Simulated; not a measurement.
# B2Ir2La, PBE: a self-consistent calculation at fixed positions

Program: an electronic-structure code (development build), plane waves with its own PAW datasets. The cell is a known structure type with other elements put in, then strained and with its atoms displaced. It was generated, and needn't be a real material.

## Input

Lengths are in Å, energies in eV and positions fractional. Keys for the starting density, mixing and convergence are left out.

```yaml
crystal:
  lattice:
    - [0.028502, 3.862484, -0.008992]
    - [3.867439, 0.028502, 0.01373]
    - [1.930787, 1.956747, -4.86096]
  atoms:
    - { symbol: B, position: [0.358115, 0.377624, 0.255362] }
    - { symbol: B, position: [0.598171, 0.595661, 0.750825] }
    - { symbol: Ir, position: [0.73718, 0.240698, 0.51199] }
    - { symbol: Ir, position: [0.259313, 0.728717, 0.508039] }
    - { symbol: La, position: [0.979568, 0.971674, 0.005054] }
kpoints:
  mp_grid: { grid: [5, 5, 4], shift: [0.5, 0.0, 0.5] }
magnetization:
  spin_polarized: false
scf:
  occupations: { method: fermi_dirac }
  lower_state_search: "off"
hamiltonian:
  pseudopotentials: { kind: paw }
  xc: pbe
basis:
  ecutwfc: 420
```

## Result

- Free energy: -30435.0056 eV per cell, -6087.0011 eV per atom (its zero depends on the PAW datasets)
- Energy extrapolated to zero smearing: -30434.9763 eV per cell
- Valence electrons: 51
- k-points at the start of the run: 50
- Spin: not polarised

Electrons near each atom are the smooth valence density's integral over a sphere (radii in Å: B 1.15, Ir 1.40, La 1.40). The spheres may overlap, only waves up to 11 Å⁻¹ are summed, and the values aren't ionic charges.

| Atom | Electrons |
|---|---|
| B 1 | 2.77 |
| B 2 | 2.88 |
| Ir 3 | 16.29 |
| Ir 4 | 16.30 |
| La 5 | 8.36 |

Long-wave Fourier components of the smooth valence density, as its integral over the cell times exp(-iG·r), in electrons:

| h k l | d, Å | Re | Im |
|---|---|---|---|
| 0 0 1 | 4.863 | -20.2 | 1.50 |
| 0 1 0 | 3.602 | 1.67 | 0.64 |
| 1 0 1 | 3.595 | 4.29 | 0.17 |
| 0 1 1 | 3.585 | 4.26 | 0.68 |
| 1 0 0 | 3.584 | 1.13 | 0.32 |
| 1 1 1 | 2.753 | -12.6 | 0.63 |
| 1 -1 0 | 2.713 | -12.1 | 1.49 |
| 0 1 -1 | 2.493 | 4.27 | 0.76 |
| 1 0 2 | 2.489 | 3.37 | 0.39 |
| 1 0 -1 | 2.477 | 5.22 | 0.72 |
| 0 1 2 | 2.476 | 3.11 | 0.40 |
| 0 0 2 | 2.432 | 16.0 | -2.04 |
| 1 1 0 | 2.398 | 17.7 | 2.40 |
| 1 1 2 | 2.394 | 17.3 | 0.24 |

This state isn't known to be the ground state.
